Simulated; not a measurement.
# Zn4As2O10Ga9Ru3Tm3, a composed functional: a self-consistent calculation at fixed positions

Program: an electronic-structure code (development build), plane waves with its own PAW datasets. The cell is a stack of two films. It was generated, and needn't be a real material.

## Input

Lengths are in Å, energies in eV and positions fractional. Keys for the starting density, mixing and convergence are left out.

```yaml
crystal:
  lattice:
    - [6.08161, 0.014485, 0.041006]
    - [0.780371, 6.512979, 0.011954]
    - [0.084977, 0.013313, 12.658143]
  atoms:
    - { symbol: Zn, position: [0.920096, 0.175954, 0.358986] }
    - { symbol: Zn, position: [0.441729, 0.352306, 0.046899] }
    - { symbol: Zn, position: [0.449054, 0.978064, 0.202681] }
    - { symbol: Zn, position: [0.938273, 0.600186, 0.199616] }
    - { symbol: As, position: [0.929045, 0.109081, 0.13142] }
    - { symbol: As, position: [0.463974, 0.422034, 0.28324] }
    - { symbol: O, position: [0.290091, 0.942473, 0.111989] }
    - { symbol: O, position: [0.202606, 0.565316, 0.322519] }
    - { symbol: O, position: [0.769231, 0.919995, 0.184931] }
    - { symbol: O, position: [0.594787, 0.652656, 0.226863] }
    - { symbol: O, position: [0.814019, 0.195793, 0.041317] }
    - { symbol: O, position: [0.597454, 0.337678, 0.376] }
    - { symbol: O, position: [0.445897, 0.299476, 0.184787] }
    - { symbol: O, position: [0.945195, 0.295911, 0.230556] }
    - { symbol: O, position: [0.36497, 0.029187, 0.359548] }
    - { symbol: O, position: [0.113365, 0.546476, 0.070295] }
    - { symbol: Ga, position: [0.11996, 0.783044, 0.644561] }
    - { symbol: Ga, position: [0.837813, 0.512368, 0.509155] }
    - { symbol: Ga, position: [0.386285, 0.493137, 0.502936] }
    - { symbol: Ga, position: [0.423001, 0.07526, 0.497061] }
    - { symbol: Ga, position: [0.818842, 0.098793, 0.497855] }
    - { symbol: Ga, position: [0.820767, 0.075251, 0.798016] }
    - { symbol: Ga, position: [0.345929, 0.079325, 0.794882] }
    - { symbol: Ga, position: [0.412547, 0.496802, 0.781727] }
    - { symbol: Ga, position: [0.834909, 0.483635, 0.803258] }
    - { symbol: Ru, position: [0.107743, 0.292091, 0.899773] }
    - { symbol: Ru, position: [0.635483, 0.80181, 0.924688] }
    - { symbol: Ru, position: [0.596404, 0.277872, 0.639415] }
    - { symbol: Tm, position: [0.617216, 0.774173, 0.643122] }
    - { symbol: Tm, position: [0.130779, 0.257846, 0.654815] }
    - { symbol: Tm, position: [0.105206, 0.804268, 0.921331] }
kpoints:
  mp_grid: { grid: [3, 3, 2], shift: [0.5, 0.0, 0.5] }
magnetization:
  spin_polarized: false
scf:
  occupations: { method: fermi_dirac }
  lower_state_search: "off"
hamiltonian:
  pseudopotentials: { kind: paw }
  xc: { exchange: { rpw86: 0.1, rpbe: 0.9 }, correlation: pbe }
basis:
  ecutwfc: 420
```

## Result

- Free energy: -119289.0778 eV per cell, -3848.0348 eV per atom (its zero depends on the PAW datasets)
- Energy extrapolated to zero smearing: -119288.4080 eV per cell
- Valence electrons: 372
- k-points at the start of the run: 9
- Spin: not polarised

Electrons near each atom are the smooth valence density's integral over a sphere (radii in Å: Zn 1.40, As 1.40, O 0.95, Ga 1.40, Ru 1.40, Tm 1.40). The spheres may overlap, only waves up to 11 Å⁻¹ are summed, and the values aren't ionic charges.

| Atom | Electrons |
|---|---|
| Zn 1 | 12.05 |
| Zn 2 | 11.44 |
| Zn 3 | 12.91 |
| Zn 4 | 11.39 |
| As 5 | 16.78 |
| As 6 | 17.68 |
| O 7 | 5.73 |
| O 8 | 5.62 |
| O 9 | 5.71 |
| O 10 | 5.62 |
| O 11 | 6.17 |
| O 12 | 6.10 |
| O 13 | 6.18 |
| O 14 | 5.82 |
| O 15 | 5.61 |
| O 16 | 5.53 |
| Ga 17 | 11.85 |
| Ga 18 | 11.95 |
| Ga 19 | 11.97 |
| Ga 20 | 12.53 |
| Ga 21 | 12.66 |
| Ga 22 | 12.05 |
| Ga 23 | 12.40 |
| Ga 24 | 12.10 |
| Ga 25 | 12.26 |
| Ru 26 | 15.13 |
| Ru 27 | 14.79 |
| Ru 28 | 15.35 |
| Tm 29 | 21.02 |
| Tm 30 | 21.14 |
| Tm 31 | 20.85 |

Long-wave Fourier components of the smooth valence density, as its integral over the cell times exp(-iG·r), in electrons:

| h k l | d, Å | Re | Im |
|---|---|---|---|
| 0 0 1 | 12.657 | -5.90 | 29.7 |
| 0 1 0 | 6.511 | 0.20 | -41.5 |
| 0 0 2 | 6.329 | -24.5 | -22.8 |
| 1 0 0 | 6.036 | -7.51 | 3.22 |
| 0 1 1 | 5.795 | -0.43 | 25.8 |
| 0 1 -1 | 5.785 | 23.6 | 18.6 |
| 1 0 1 | 5.476 | 35.5 | -5.21 |
| 1 0 -1 | 5.421 | 22.0 | -21.8 |
| 1 1 0 | 4.721 | 1.66 | -0.16 |
| 0 1 2 | 4.543 | 6.54 | 2.04 |
| 0 1 -2 | 4.534 | 10.5 | 12.6 |
| 1 1 1 | 4.441 | 15.2 | -9.24 |
| 1 1 -1 | 4.407 | -14.2 | 23.7 |
| 1 0 2 | 4.397 | 18.4 | 9.39 |

This state isn't known to be the ground state.
